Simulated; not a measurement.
# HfSnPd, r2SCAN0: a self-consistent calculation at fixed positions

Program: an electronic-structure code (development build), plane waves with its own PAW datasets. The cell is a known structure type with other elements put in, at an estimated volume. It was generated, and needn't be a real material.

## Input

Lengths are in Å, energies in eV and positions fractional. Keys for the starting density, mixing and convergence are left out.

```yaml
crystal:
  lattice:
    - [0.0, 3.247584, 3.247584]
    - [3.247584, 0.0, 3.247584]
    - [3.247584, 3.247584, 0.0]
  atoms:
    - { symbol: Hf, position: [0.0, 0.0, 0.0] }
    - { symbol: Sn, position: [0.25, 0.25, 0.25] }
    - { symbol: Pd, position: [0.5, 0.5, 0.5] }
kpoints:
  mp_grid: { grid: [3, 3, 3], shift: [0, 0, 0] }
magnetization:
  spin_polarized: false
scf:
  occupations: { method: gaussian, width: 0.113 }
hamiltonian:
  pseudopotentials: { kind: paw }
  xc: r2scan0
basis:
  ecutwfc: 500
```

## Result

The hybrid ran on the mesh above. Its free energy and density were then corrected to a 5×5×5 mesh, by adding the change that an r2SCAN run showed between the two meshes.

- Free energy: -28752.4508 eV per cell, -9584.1503 eV per atom (its zero depends on the PAW datasets)
- Valence electrons: 58
- k-points at the start of the run: 4
- Spin: not polarised

Electrons near each atom are the smooth valence density's integral over a sphere (radii in Å: Hf 1.40, Sn 1.40, Pd 1.40). The spheres may overlap, only waves up to 11 Å⁻¹ are summed, and the values aren't ionic charges.

| Atom | Electrons |
|---|---|
| Hf 1 | 23.71 |
| Sn 2 | 12.66 |
| Pd 3 | 17.34 |

Long-wave Fourier components of the smooth valence density, as its integral over the cell times exp(-iG·r), in electrons:

| h k l | d, Å | Re | Im |
|---|---|---|---|
| 0 0 1 | 3.750 | 5.95 | -9.70 |
| 0 1 0 | 3.750 | 5.95 | -9.70 |
| 1 0 0 | 3.750 | 5.95 | -9.70 |
| 1 1 1 | 3.750 | 5.95 | 9.70 |
| 0 1 1 | 3.248 | 21.7 | 0.00 |
| 1 0 1 | 3.248 | 21.7 | 0.00 |
| 1 1 0 | 3.248 | 21.7 | 0.00 |
| 0 1 -1 | 2.296 | 29.2 | 0.00 |
| 1 0 -1 | 2.296 | 29.2 | 0.00 |
| 1 1 2 | 2.296 | 29.2 | 0.00 |
| 1 2 1 | 2.296 | 29.2 | 0.00 |
| 1 -1 0 | 2.296 | 29.2 | 0.00 |
| 2 1 1 | 2.296 | 29.2 | 0.00 |
| 1 2 2 | 1.958 | 4.74 | -4.97 |

This state isn't known to be the ground state.
